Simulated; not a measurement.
# Pt2LiW, PBE: a self-consistent calculation at fixed positions

Program: an electronic-structure code (development build), plane waves with its own PAW datasets. The cell is a known structure type with other elements put in, at an estimated volume. It was generated, and needn't be a real material.

## Input

Lengths are in Å, energies in eV and positions fractional. Keys for the starting density, mixing and convergence are left out.

```yaml
crystal:
  lattice:
    - [3.35014, 0.0, 0.0]
    - [-1.67507, 2.901306, 0.0]
    - [0.0, -1.9342, 5.555123]
  atoms:
    - { symbol: Pt, position: [0.2416, 0.4832, 0.7248] }
    - { symbol: Pt, position: [0.7584, 0.5168, 0.2752] }
    - { symbol: Li, position: [0.0, 0.0, 0.0] }
    - { symbol: W, position: [0.5, 0.0, 0.5] }
kpoints:
  mp_grid: { grid: [6, 7, 3], shift: [0.0, 0.0, 0.0] }
magnetization:
  spin_polarized: false
scf:
  occupations: { method: fermi_dirac }
  lower_state_search: "off"
hamiltonian:
  pseudopotentials: { kind: paw }
  xc: pbe
basis:
  ecutwfc: 420
```

## Result

- Free energy: -35630.9612 eV per cell, -8907.7403 eV per atom (its zero depends on the PAW datasets)
- Energy extrapolated to zero smearing: -35630.9402 eV per cell
- Valence electrons: 53
- k-points at the start of the run: 64
- Spin: not polarised

Electrons near each atom are the smooth valence density's integral over a sphere (radii in Å: Pt 1.40, Li 1.40, W 1.40). The spheres may overlap, only waves up to 11 Å⁻¹ are summed, and the values aren't ionic charges.

| Atom | Electrons |
|---|---|
| Pt 1 | 17.78 |
| Pt 2 | 17.78 |
| Li 3 | 3.57 |
| W 4 | 13.90 |

Long-wave Fourier components of the smooth valence density, as its integral over the cell times exp(-iG·r), in electrons:

| h k l | d, Å | Re | Im |
|---|---|---|---|
| 0 0 1 | 5.555 | -13.7 | 0.00 |
| 0 1 -1 | 2.858 | -4.03 | 0.00 |
| 1 0 0 | 2.858 | -4.03 | 0.00 |
| 1 -1 0 | 2.858 | -4.03 | 0.00 |
| 0 0 2 | 2.778 | -10.6 | 0.00 |
| 0 1 0 | 2.740 | -11.3 | 0.00 |
| 1 0 -1 | 2.740 | -11.4 | 0.00 |
| 1 -1 1 | 2.740 | -11.4 | 0.00 |
| 0 1 -2 | 2.381 | 23.3 | 0.00 |
| 1 0 1 | 2.381 | 23.3 | 0.00 |
| 1 -1 -1 | 2.381 | 23.3 | 0.00 |
| 1 -1 2 | 2.188 | 0.92 | 0.00 |
| 0 1 1 | 2.188 | 0.91 | 0.00 |
| 1 0 -2 | 2.188 | 0.93 | 0.00 |

This state isn't known to be the ground state.
